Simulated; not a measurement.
# CeC2, PBE: a self-consistent calculation at fixed positions

Program: an electronic-structure code (development build), plane waves with its own PAW datasets. The cell is disordered. It was generated, and needn't be a real material.

## Input

Lengths are in Å, energies in eV and positions fractional. Keys for the starting density, mixing and convergence are left out.

```yaml
crystal:
  lattice:
    - [4.49533, 0.05424, -0.066321]
    - [-0.60612, 3.601123, 0.673223]
    - [0.293993, 0.093541, 3.250836]
  atoms:
    - { symbol: Ce, position: [0.880419, 0.094636, 0.496248] }
    - { symbol: C, position: [0.431532, 0.220158, 0.007894] }
    - { symbol: C, position: [0.207951, 0.607194, 0.868244] }
kpoints:
  mp_grid: { grid: [4, 5, 6], shift: [0.0, 0.5, 0.5] }
magnetization:
  spin_polarized: false
scf:
  occupations: { method: fermi_dirac }
  lower_state_search: "off"
hamiltonian:
  pseudopotentials: { kind: paw }
  xc: pbe
basis:
  ecutwfc: 420
```

## Result

- Free energy: -7073.3511 eV per cell, -2357.7837 eV per atom (its zero depends on the PAW datasets)
- Energy extrapolated to zero smearing: -7073.2694 eV per cell
- Valence electrons: 20
- k-points at the start of the run: 60
- Spin: not polarised

Electrons near each atom are the smooth valence density's integral over a sphere (radii in Å: Ce 1.40, C 1.06). The spheres may overlap, only waves up to 11 Å⁻¹ are summed, and the values aren't ionic charges.

| Atom | Electrons |
|---|---|
| Ce 1 | 9.32 |
| C 2 | 3.33 |
| C 3 | 3.33 |

Long-wave Fourier components of the smooth valence density, as its integral over the cell times exp(-iG·r), in electrons:

| h k l | d, Å | Re | Im |
|---|---|---|---|
| 1 0 0 | 4.416 | 3.38 | 0.64 |
| 0 1 0 | 3.588 | 3.30 | -4.35 |
| 0 0 1 | 3.185 | -0.96 | 1.56 |
| 1 -1 0 | 3.055 | -0.46 | 3.62 |
| 1 0 1 | 2.728 | -2.86 | -4.15 |
| 0 1 1 | 2.675 | -4.81 | -0.32 |
| 1 1 0 | 2.576 | 3.04 | 3.78 |
| 1 0 -1 | 2.459 | -4.53 | -4.13 |
| 1 -1 -1 | 2.326 | -0.48 | -2.50 |
| 1 1 1 | 2.251 | -3.72 | 2.05 |
| 2 0 0 | 2.208 | 0.04 | 2.46 |
| 0 1 -1 | 2.168 | -1.46 | 1.23 |
| 1 -1 1 | 2.100 | -1.36 | -3.34 |
| 2 -1 0 | 2.045 | -1.16 | 3.41 |

This state isn't known to be the ground state.
